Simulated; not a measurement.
# CeIn3, PBE: a self-consistent calculation at fixed positions

Program: an electronic-structure code (development build), plane waves with its own PAW datasets. The cell is strained, with displaced atoms. It was generated, and needn't be a real material.

## Input

Lengths are in Å, energies in eV and positions fractional. Keys for the starting density, mixing and convergence are left out.

```yaml
crystal:
  lattice:
    - [4.722882, -0.059558, 0.093652]
    - [-0.059558, 4.59445, 0.086578]
    - [0.093652, 0.086578, 4.69898]
  atoms:
    - { symbol: Ce, position: [0.058157, 0.976574, 0.984079] }
    - { symbol: In, position: [0.015843, 0.485256, 0.485741] }
    - { symbol: In, position: [0.461032, 0.049554, 0.533658] }
    - { symbol: In, position: [0.568826, 0.549194, 0.992787] }
kpoints:
  mp_grid: { grid: [4, 4, 4], shift: [0.0, 0.0, 0.0] }
magnetization:
  spin_polarized: true
scf:
  occupations: { method: cold, width: 0.0621 }
hamiltonian:
  pseudopotentials: { kind: paw }
  xc: pbe
basis:
  ecutwfc: 420
```

## Result

- Free energy: -23369.9186 eV per cell, -5842.4797 eV per atom (its zero depends on the PAW datasets)
- Energy extrapolated to zero smearing: -23369.9176 eV per cell
- Valence electrons: 51
- k-points at the start of the run: 36
- Spin: collinear
- Total spin moment of the cell: about 1.0 μB

Electrons near each atom are the smooth valence density's integral over a sphere (radii in Å: Ce 1.40, In 1.40). The spheres may overlap, only waves up to 11 Å⁻¹ are summed, and the values aren't ionic charges. The spin moments are the program's own, from other spheres that don't overlap.

| Atom | Electrons | Spin moment, μB |
|---|---|---|
| Ce 1 | 9.44 | 0.75 |
| In 2 | 11.51 | 0.02 |
| In 3 | 11.55 | 0.02 |
| In 4 | 11.51 | 0.02 |

Long-wave Fourier components of the smooth valence density, as its integral over the cell times exp(-iG·r), in electrons:

| h k l | d, Å | Re | Im |
|---|---|---|---|
| 1 0 0 | 4.719 | -1.59 | -2.07 |
| 0 0 1 | 4.694 | -2.05 | 2.48 |
| 0 1 0 | 4.591 | -2.38 | 0.22 |
| 1 0 1 | 3.397 | -2.45 | 2.08 |
| 0 1 1 | 3.346 | -1.81 | 9.14 |
| 1 -1 0 | 3.335 | -2.28 | -6.45 |
| 1 0 -1 | 3.262 | -3.34 | 6.49 |
| 1 1 0 | 3.248 | -5.22 | -5.99 |
| 0 1 -1 | 3.221 | -2.47 | 3.84 |
| 1 1 1 | 2.742 | 22.7 | -6.22 |
| 1 -1 1 | 2.720 | 23.6 | -0.42 |
| 1 -1 -1 | 2.717 | 21.3 | -0.46 |
| 1 1 -1 | 2.605 | 20.8 | -5.38 |
| 2 0 0 | 2.359 | 16.7 | -4.65 |

This state isn't known to be the ground state. An open f shell has many self-consistent states, and a run often ends in a higher one.
